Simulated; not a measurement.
# IrIn2, PBE with spin-orbit coupling: a self-consistent calculation at fixed positions

Program: an electronic-structure code (development build), plane waves with its own PAW datasets. The cell is a known structure type with other elements put in, at an estimated volume. It was generated, and needn't be a real material.

## Input

Lengths are in Å, energies in eV and positions fractional. Keys for the starting density, mixing and convergence are left out.

```yaml
crystal:
  lattice:
    - [3.33875062, 2.04672032, 0.0]
    - [3.33875062, -2.04672032, 0.0]
    - [-0.00328782, 0.0, -4.70834036]
  atoms:
    - { symbol: Ir, position: [0.0, 0.0, 0.0], spin: 1, spin_axis: [-0.0007, 0.0, -1.0] }
    - { symbol: In, position: [0.6879, 0.6879, 0.7111] }
    - { symbol: In, position: [0.3121, 0.3121, 0.2889] }
kpoints:
  mp_grid: { grid: [5, 5, 4], shift: [0.5, 0.5, 0.0] }
magnetization:
  noncollinear: true
  spin_orbit: true
scf:
  occupations: { method: fermi_dirac, width: 0.0816 }
hamiltonian:
  pseudopotentials: { kind: paw_fr }
  xc: pbe
basis:
  ecutwfc: 420
```

## Result

- Free energy: -23165.3980 eV per cell, -7721.7993 eV per atom (its zero depends on the PAW datasets)
- Energy extrapolated to zero smearing: -23165.3821 eV per cell
- Valence electrons: 43
- k-points at the start of the run: 33
- Spin: spinor wavefunctions, with every site's spin moment under 0.01 μB

Electrons near each atom are the smooth valence density's integral over a sphere (radii in Å: Ir 1.40, In 1.40). The spheres may overlap, only waves up to 11 Å⁻¹ are summed, and the values aren't ionic charges.

| Atom | Electrons |
|---|---|
| Ir 1 | 16.08 |
| In 2 | 11.62 |
| In 3 | 11.62 |

Long-wave Fourier components of the smooth valence density, as the integral over the cell of the density times exp(-iG·r), in electrons:

| h k l | d, Å | Re | Im |
|---|---|---|---|
| 0 0 1 | 4.708 | 8.74 | 0.00 |
| 0 1 0 | 3.490 | 4.98 | 0.00 |
| 1 0 0 | 3.490 | 4.98 | 0.00 |
| 1 1 0 | 3.339 | -0.65 | 0.00 |
| 0 1 -1 | 2.804 | 23.2 | 0.00 |
| 1 0 -1 | 2.804 | 23.2 | 0.00 |
| 0 1 1 | 2.803 | -2.13 | 0.00 |
| 1 0 1 | 2.803 | -2.13 | 0.00 |
| 1 1 -1 | 2.724 | 1.96 | 0.00 |
| 1 1 1 | 2.723 | 20.7 | 0.00 |
| 0 0 2 | 2.354 | -3.00 | 0.00 |
| 1 -1 0 | 2.047 | 15.7 | 0.00 |
| 1 2 0 | 1.955 | 13.9 | 0.00 |
| 2 1 0 | 1.955 | 13.9 | 0.00 |

This state isn't known to be the ground state.
